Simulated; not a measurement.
# ZrCo3B2, PBE: a self-consistent calculation at fixed positions

Program: an electronic-structure code (development build), plane waves with its own PAW datasets. The cell is strained, with displaced atoms. It was generated, and needn't be a real material.

## Input

Lengths are in Å, energies in eV and positions fractional. Keys for the starting density, mixing and convergence are left out.

```yaml
crystal:
  lattice:
    - [2.495416, 4.338649, -0.081905]
    - [-2.545739, 4.367703, -0.033033]
    - [-0.030582, -0.041524, 3.062331]
  atoms:
    - { symbol: Zr, position: [0.992144, 0.006154, 0.998945] }
    - { symbol: Co, position: [0.513101, 0.478379, 0.526174] }
    - { symbol: Co, position: [0.514647, 0.000421, 0.54897] }
    - { symbol: Co, position: [0.035744, 0.466136, 0.465646] }
    - { symbol: B, position: [0.364501, 0.348193, 0.995332] }
    - { symbol: B, position: [0.707007, 0.64695, 0.969238] }
kpoints:
  mp_grid: { grid: [4, 4, 6], shift: [0.0, 0.0, 0.5] }
magnetization:
  spin_polarized: false
scf:
  occupations: { method: gaussian, width: 0.0629 }
  lower_state_search: "off"
hamiltonian:
  pseudopotentials: { kind: paw }
  xc: pbe
basis:
  ecutwfc: 420
```

## Result

- Free energy: -19876.7092 eV per cell, -3312.7849 eV per atom (its zero depends on the PAW datasets)
- Energy extrapolated to zero smearing: -19876.7024 eV per cell
- Valence electrons: 69
- k-points at the start of the run: 48
- Spin: not polarised

Electrons near each atom are the smooth valence density's integral over a sphere (radii in Å: Zr 1.40, Co 1.39, B 1.15). The spheres may overlap, only waves up to 11 Å⁻¹ are summed, and the values aren't ionic charges.

| Atom | Electrons |
|---|---|
| Zr 1 | 9.95 |
| Co 2 | 17.46 |
| Co 3 | 17.20 |
| Co 4 | 17.33 |
| B 5 | 3.16 |
| B 6 | 2.91 |

Long-wave Fourier components of the smooth valence density, as its integral over the cell times exp(-iG·r), in electrons:

| h k l | d, Å | Re | Im |
|---|---|---|---|
| 0 1 0 | 4.384 | -8.31 | -5.50 |
| 1 1 0 | 4.352 | -8.00 | 2.82 |
| 1 0 0 | 4.339 | -8.50 | 0.15 |
| 0 0 1 | 3.061 | -28.4 | 3.63 |
| 1 0 -1 | 2.538 | 16.2 | 8.82 |
| 1 1 -1 | 2.536 | 14.9 | -2.29 |
| 1 2 0 | 2.527 | -4.86 | 0.67 |
| 1 -1 0 | 2.520 | -4.05 | 3.36 |
| 0 1 1 | 2.514 | 14.2 | 7.59 |
| 0 1 -1 | 2.506 | 14.9 | -0.23 |
| 2 1 0 | 2.502 | -4.95 | 0.30 |
| 1 1 1 | 2.473 | 14.0 | -0.72 |
| 1 0 1 | 2.466 | 13.4 | -6.74 |
| 0 2 0 | 2.192 | 32.8 | 6.69 |

This state isn't known to be the ground state.
